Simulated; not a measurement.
# Ga5TbCo, PBE: a self-consistent calculation at fixed positions

Program: an electronic-structure code (development build), plane waves with its own PAW datasets. The cell is a known structure type with other elements put in, at an estimated volume. It was generated, and needn't be a real material.

## Input

Lengths are in Å, energies in eV and positions fractional. Keys for the starting density, mixing and convergence are left out.

```yaml
crystal:
  lattice:
    - [4.32241548, 0.0, 0.0]
    - [0.0, 4.32241548, 0.0]
    - [0.0, 0.0, 6.86501282]
  atoms:
    - { symbol: Ga, position: [0.0, 0.5, 0.3048] }
    - { symbol: Ga, position: [0.5, 0.0, 0.3048] }
    - { symbol: Ga, position: [0.0, 0.5, 0.6952] }
    - { symbol: Ga, position: [0.5, 0.0, 0.6952] }
    - { symbol: Tb, position: [0.0, 0.0, 0.0] }
    - { symbol: Co, position: [0.0, 0.0, 0.5] }
    - { symbol: Ga, position: [0.5, 0.5, 0.0] }
kpoints:
  mp_grid: { grid: [4, 4, 3], shift: [0.5, 0.5, 0.0] }
magnetization:
  spin_polarized: true
scf:
  occupations: { method: gaussian, width: 0.0284 }
hamiltonian:
  pseudopotentials: { kind: paw }
  xc: pbe
basis:
  ecutwfc: 420
```

## Result

- Free energy: -33988.2048 eV per cell, -4855.4578 eV per atom (its zero depends on the PAW datasets)
- Energy extrapolated to zero smearing: -33988.2032 eV per cell
- Valence electrons: 101
- k-points at the start of the run: 6
- Spin: collinear
- Total spin moment of the cell: about 5.7 μB

Electrons near each atom are the smooth valence density's integral over a sphere (radii in Å: Ga 1.40, Tb 1.40, Co 1.39). The spheres may overlap, only waves up to 11 Å⁻¹ are summed, and the values aren't ionic charges. The spin moments are the program's own, from other spheres that don't overlap.

| Atom | Electrons | Spin moment, μB |
|---|---|---|
| Ga 1 | 11.99 | -0.02 |
| Ga 2 | 11.99 | -0.02 |
| Ga 3 | 11.99 | -0.02 |
| Ga 4 | 11.99 | -0.02 |
| Tb 5 | 16.80 | 5.84 |
| Co 6 | 16.86 | 0.00 |
| Ga 7 | 11.92 | -0.04 |

Long-wave Fourier components of the smooth valence density, as its integral over the cell times exp(-iG·r), in electrons:

| h k l | d, Å | Re | Im |
|---|---|---|---|
| 0 0 1 | 6.865 | -3.24 | 0.00 |
| 0 1 0 | 4.322 | 18.5 | 0.00 |
| 1 0 0 | 4.322 | 18.5 | 0.00 |
| 0 1 1 | 3.658 | -10.6 | 0.00 |
| 0 1 -1 | 3.658 | -10.6 | 0.00 |
| 1 0 1 | 3.658 | -10.6 | 0.00 |
| 1 0 -1 | 3.658 | -10.6 | 0.00 |
| 0 0 2 | 3.433 | 5.94 | 0.00 |
| 1 1 0 | 3.056 | -3.14 | 0.00 |
| 1 -1 0 | 3.056 | -3.14 | 0.00 |
| 1 1 1 | 2.792 | 19.1 | 0.00 |
| 1 1 -1 | 2.792 | 19.1 | 0.00 |
| 1 -1 1 | 2.792 | 19.1 | 0.00 |
| 1 -1 -1 | 2.792 | 19.1 | 0.00 |

This state isn't known to be the ground state. An open f shell has many self-consistent states, and a run often ends in a higher one.
